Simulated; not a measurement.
# Ti4Cl4Li4, r2SCAN: a self-consistent calculation at fixed positions

Program: an electronic-structure code (development build), plane waves with its own PAW datasets. The cell is a known structure type with other elements put in, at an estimated volume. It was generated, and needn't be a real material.

## Input

Lengths are in Å, energies in eV and positions fractional. Keys for the starting density, mixing and convergence are left out.

```yaml
crystal:
  lattice:
    - [4.47830902, 4.47830902, 0.0]
    - [0.0, 4.47830902, 6.45470283]
    - [4.47830902, 0.0, 6.45470283]
  atoms:
    - { symbol: Ti, position: [0.0, 0.0, 0.0], spin: 1.0 }
    - { symbol: Ti, position: [0.5, 0.5, 0.5], spin: 1.0 }
    - { symbol: Ti, position: [0.0, 0.5, 0.5], spin: -1.0 }
    - { symbol: Ti, position: [0.5, 0.0, 0.0], spin: -1.0 }
    - { symbol: Cl, position: [0.3681, 0.1319, 0.6319] }
    - { symbol: Cl, position: [0.8681, 0.6319, 0.1319] }
    - { symbol: Cl, position: [0.1319, 0.8681, 0.3681] }
    - { symbol: Cl, position: [0.6319, 0.3681, 0.8681] }
    - { symbol: Li, position: [0.25, 0.75, 0.75] }
    - { symbol: Li, position: [0.75, 0.25, 0.25] }
    - { symbol: Li, position: [0.25, 0.25, 0.25] }
    - { symbol: Li, position: [0.75, 0.75, 0.75] }
kpoints:
  mp_grid: { grid: [3, 3, 3], shift: [0.0, 0.0, 0.0] }
magnetization:
  spin_polarized: true
scf:
  occupations: { method: cold, width: 0.0112 }
hamiltonian:
  pseudopotentials: { kind: paw }
  xc: r2scan
basis:
  ecutwfc: 500
```

## Result

- Free energy: -15175.8642 eV per cell, -1264.6554 eV per atom (its zero depends on the PAW datasets)
- Energy extrapolated to zero smearing: -15175.8642 eV per cell
- Valence electrons: 88
- k-points at the start of the run: 6
- Spin: collinear
- Total spin moment of the cell: about 0.0 μB

Electrons near each atom are the smooth valence density's integral over a sphere (radii in Å: Ti 1.40, Cl 1.28, Li 1.40). The spheres may overlap, only waves up to 11 Å⁻¹ are summed, and the values aren't ionic charges. The spin moments are the program's own, from other spheres that don't overlap.

| Atom | Electrons | Spin moment, μB |
|---|---|---|
| Ti 1 | 10.64 | 1.43 |
| Ti 2 | 10.64 | 1.43 |
| Ti 3 | 10.64 | -1.43 |
| Ti 4 | 10.64 | -1.43 |
| Cl 5 | 6.27 | 0.00 |
| Cl 6 | 6.27 | 0.00 |
| Cl 7 | 6.27 | 0.00 |
| Cl 8 | 6.27 | 0.00 |
| Li 9 | 2.37 | 0.04 |
| Li 10 | 2.37 | 0.04 |
| Li 11 | 2.37 | -0.04 |
| Li 12 | 2.37 | -0.04 |

Long-wave Fourier components of the smooth valence density, as its integral over the cell times exp(-iG·r), in electrons:

| h k l | d, Å | Re | Im |
|---|---|---|---|
| 0 1 1 | 6.455 | 34.3 | 0.00 |
| 1 0 -1 | 3.679 | 0.00 | 17.0 |
| 1 1 2 | 3.679 | 0.00 | 17.0 |
| 1 -1 0 | 3.679 | 0.00 | -17.0 |
| 1 2 1 | 3.679 | 0.00 | -17.0 |
| 0 2 2 | 3.227 | 22.8 | 0.00 |
| 0 1 -1 | 3.167 | 22.3 | 0.00 |
| 2 1 1 | 3.167 | 22.3 | 0.00 |
| 0 0 2 | 2.843 | 20.0 | 0.00 |
| 0 2 0 | 2.843 | 20.0 | 0.00 |
| 2 0 0 | 2.843 | 20.0 | 0.00 |
| 2 2 2 | 2.843 | 20.0 | 0.00 |
| 1 2 3 | 2.618 | 0.00 | 1.66 |
| 1 3 2 | 2.618 | 0.00 | -1.66 |

This state isn't known to be the ground state.
